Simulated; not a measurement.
# Sm3NIn, r2SCAN: a self-consistent calculation at fixed positions

Program: an electronic-structure code (development build), plane waves with its own PAW datasets. The cell matches entry 1533892 of the Crystallography Open Database, at 0.986 times its volume per atom.

## Input

Lengths are in Å, energies in eV and positions fractional. Keys for the starting density, mixing and convergence are left out.

```yaml
crystal:
  lattice:
    - [4.883789, 0.0, 0.0]
    - [0.0, 4.883789, 0.0]
    - [0.0, 0.0, 4.883789]
  atoms:
    - { symbol: Sm, position: [0.5, 0.5, 0.0] }
    - { symbol: Sm, position: [0.0, 0.5, 0.5] }
    - { symbol: Sm, position: [0.5, 0.0, 0.5] }
    - { symbol: "N", position: [0.5, 0.5, 0.5] }
    - { symbol: In, position: [0.0, 0.0, 0.0] }
kpoints:
  mp_grid: { grid: [4, 4, 4], shift: [0.5, 0.5, 0.5] }
magnetization:
  spin_polarized: false
scf:
  occupations: { method: fermi_dirac }
  lower_state_search: "off"
hamiltonian:
  pseudopotentials: { kind: paw }
  xc: r2scan
basis:
  ecutwfc: 500
```

## Result

- Free energy: -30760.6452 eV per cell, -6152.1290 eV per atom (its zero depends on the PAW datasets)
- Energy extrapolated to zero smearing: -30760.3523 eV per cell
- Valence electrons: 66
- k-points at the start of the run: 4
- Spin: not polarised

Electrons near each atom are the smooth valence density's integral over a sphere (radii in Å: Sm 1.40, N 1.02, In 1.40). The spheres may overlap, only waves up to 11 Å⁻¹ are summed, and the values aren't ionic charges.

| Atom | Electrons |
|---|---|
| Sm 1 | 13.79 |
| Sm 2 | 13.79 |
| Sm 3 | 13.79 |
| N 4 | 4.91 |
| In 5 | 11.60 |

Long-wave Fourier components of the smooth valence density, as its integral over the cell times exp(-iG·r), in electrons:

| h k l | d, Å | Re | Im |
|---|---|---|---|
| 0 0 1 | 4.884 | -6.19 | 0.00 |
| 0 1 0 | 4.884 | -6.19 | 0.00 |
| 1 0 0 | 4.884 | -6.19 | 0.00 |
| 0 1 1 | 3.453 | 2.64 | 0.00 |
| 0 1 -1 | 3.453 | 2.64 | 0.00 |
| 1 0 1 | 3.453 | 2.64 | 0.00 |
| 1 0 -1 | 3.453 | 2.64 | 0.00 |
| 1 1 0 | 3.453 | 2.64 | 0.00 |
| 1 -1 0 | 3.453 | 2.64 | 0.00 |
| 1 1 1 | 2.820 | 28.2 | 0.00 |
| 1 1 -1 | 2.820 | 28.2 | 0.00 |
| 1 -1 1 | 2.820 | 28.2 | 0.00 |
| 1 -1 -1 | 2.820 | 28.2 | 0.00 |
| 0 0 2 | 2.442 | 29.7 | 0.00 |

A later search on this cell and these settings reached a state 53 meV per atom lower, so the state above isn't the ground state.
